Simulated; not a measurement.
# ReP2Tl2, r2SCAN: a self-consistent calculation at fixed positions

Program: an electronic-structure code (development build), plane waves with its own PAW datasets. The cell is a known structure type with other elements put in, at an estimated volume. It was generated, and needn't be a real material.

## Input

Lengths are in Å, energies in eV and positions fractional. Keys for the starting density, mixing and convergence are left out.

```yaml
crystal:
  lattice:
    - [0.0, 4.122642, 0.0]
    - [4.122642, 0.0, 0.0]
    - [2.061321, 2.061321, -6.784563]
  atoms:
    - { symbol: Re, position: [0.0, 0.0, 0.0] }
    - { symbol: P, position: [0.3607, 0.3607, 0.2786] }
    - { symbol: P, position: [0.6393, 0.6393, 0.7214] }
    - { symbol: Tl, position: [0.75, 0.25, 0.5] }
    - { symbol: Tl, position: [0.25, 0.75, 0.5] }
kpoints:
  mp_grid: { grid: [5, 5, 3], shift: [0.0, 0.0, 0.5] }
magnetization:
  spin_polarized: false
scf:
  occupations: { method: fermi_dirac }
  lower_state_search: "off"
hamiltonian:
  pseudopotentials: { kind: paw }
  xc: r2scan
basis:
  ecutwfc: 500
```

## Result

- Free energy: -35304.3502 eV per cell, -7060.8700 eV per atom (its zero depends on the PAW datasets)
- Energy extrapolated to zero smearing: -35304.2215 eV per cell
- Valence electrons: 51
- k-points at the start of the run: 24
- Spin: not polarised

Electrons near each atom are the smooth valence density's integral over a sphere (radii in Å: Re 1.40, P 1.39, Tl 1.40). The spheres may overlap, only waves up to 11 Å⁻¹ are summed, and the values aren't ionic charges.

| Atom | Electrons |
|---|---|
| Re 1 | 12.91 |
| P 2 | 4.52 |
| P 3 | 4.52 |
| Tl 4 | 11.66 |
| Tl 5 | 11.66 |

Long-wave Fourier components of the smooth valence density, as its integral over the cell times exp(-iG·r), in electrons:

| h k l | d, Å | Re | Im |
|---|---|---|---|
| 0 0 1 | 6.785 | -10.8 | 0.00 |
| 0 1 0 | 3.945 | 6.77 | 0.00 |
| 0 1 1 | 3.945 | 6.77 | 0.00 |
| 1 0 0 | 3.945 | 6.77 | 0.00 |
| 1 0 1 | 3.945 | 6.77 | 0.00 |
| 0 0 2 | 3.392 | 20.5 | 0.00 |
| 0 1 2 | 3.047 | 11.4 | 0.00 |
| 0 1 -1 | 3.047 | 11.4 | 0.00 |
| 1 0 2 | 3.047 | 11.4 | 0.00 |
| 1 0 -1 | 3.047 | 11.4 | 0.00 |
| 1 1 1 | 2.915 | -2.18 | 0.00 |
| 1 -1 0 | 2.915 | -2.18 | 0.00 |
| 1 1 0 | 2.678 | 18.8 | 0.00 |
| 1 1 2 | 2.678 | 18.8 | 0.00 |

This state isn't known to be the ground state.
